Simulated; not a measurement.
# CeGe2Ti2, LDA: a self-consistent calculation at fixed positions

Program: an electronic-structure code (development build), plane waves with its own PAW datasets. The cell is a known structure type with other elements put in, at an estimated volume. It was generated, and needn't be a real material.

## Input

Lengths are in Å, energies in eV and positions fractional. Keys for the starting density, mixing and convergence are left out.

```yaml
crystal:
  lattice:
    - [0.0, 4.47054702, 0.0]
    - [4.47054702, 0.0, 0.0]
    - [2.23527351, 2.23527351, -5.21812584]
  atoms:
    - { symbol: Ce, position: [0.0, 0.0, 0.0] }
    - { symbol: Ge, position: [0.375, 0.375, 0.25] }
    - { symbol: Ge, position: [0.625, 0.625, 0.75] }
    - { symbol: Ti, position: [0.75, 0.25, 0.5] }
    - { symbol: Ti, position: [0.25, 0.75, 0.5] }
kpoints:
  mp_grid: { grid: [5, 5, 4], shift: [0.0, 0.0, 0.5] }
magnetization:
  spin_polarized: false
scf:
  occupations: { method: methfessel_paxton, width: 0.0468 }
hamiltonian:
  pseudopotentials: { kind: paw }
  xc: lda
basis:
  ecutwfc: 420
```

## Result

- Free energy: -19731.8935 eV per cell, -3946.3787 eV per atom (its zero depends on the PAW datasets)
- Energy extrapolated to zero smearing: -19731.8935 eV per cell
- Valence electrons: 64
- k-points at the start of the run: 30
- Spin: not polarised

Electrons near each atom are the smooth valence density's integral over a sphere (radii in Å: Ce 1.40, Ge 1.40, Ti 1.40). The spheres may overlap, only waves up to 11 Å⁻¹ are summed, and the values aren't ionic charges.

| Atom | Electrons |
|---|---|
| Ce 1 | 9.20 |
| Ge 2 | 13.20 |
| Ge 3 | 13.20 |
| Ti 4 | 10.99 |
| Ti 5 | 10.99 |

Long-wave Fourier components of the smooth valence density, as its integral over the cell times exp(-iG·r), in electrons:

| h k l | d, Å | Re | Im |
|---|---|---|---|
| 0 0 1 | 5.218 | -11.5 | 0.00 |
| 0 1 0 | 4.109 | -9.06 | 0.00 |
| 0 1 1 | 4.109 | -9.06 | 0.00 |
| 1 0 0 | 4.109 | -9.06 | 0.00 |
| 1 0 1 | 4.109 | -9.06 | 0.00 |
| 1 1 1 | 3.161 | 9.79 | 0.00 |
| 1 -1 0 | 3.161 | 9.79 | 0.00 |
| 0 1 2 | 2.745 | 16.9 | 0.00 |
| 0 1 -1 | 2.745 | 16.9 | 0.00 |
| 1 0 2 | 2.745 | 16.9 | 0.00 |
| 1 0 -1 | 2.745 | 16.9 | 0.00 |
| 1 1 0 | 2.704 | 17.0 | 0.00 |
| 1 1 2 | 2.704 | 17.0 | 0.00 |
| 1 -1 1 | 2.704 | 17.0 | 0.00 |

This state isn't known to be the ground state.
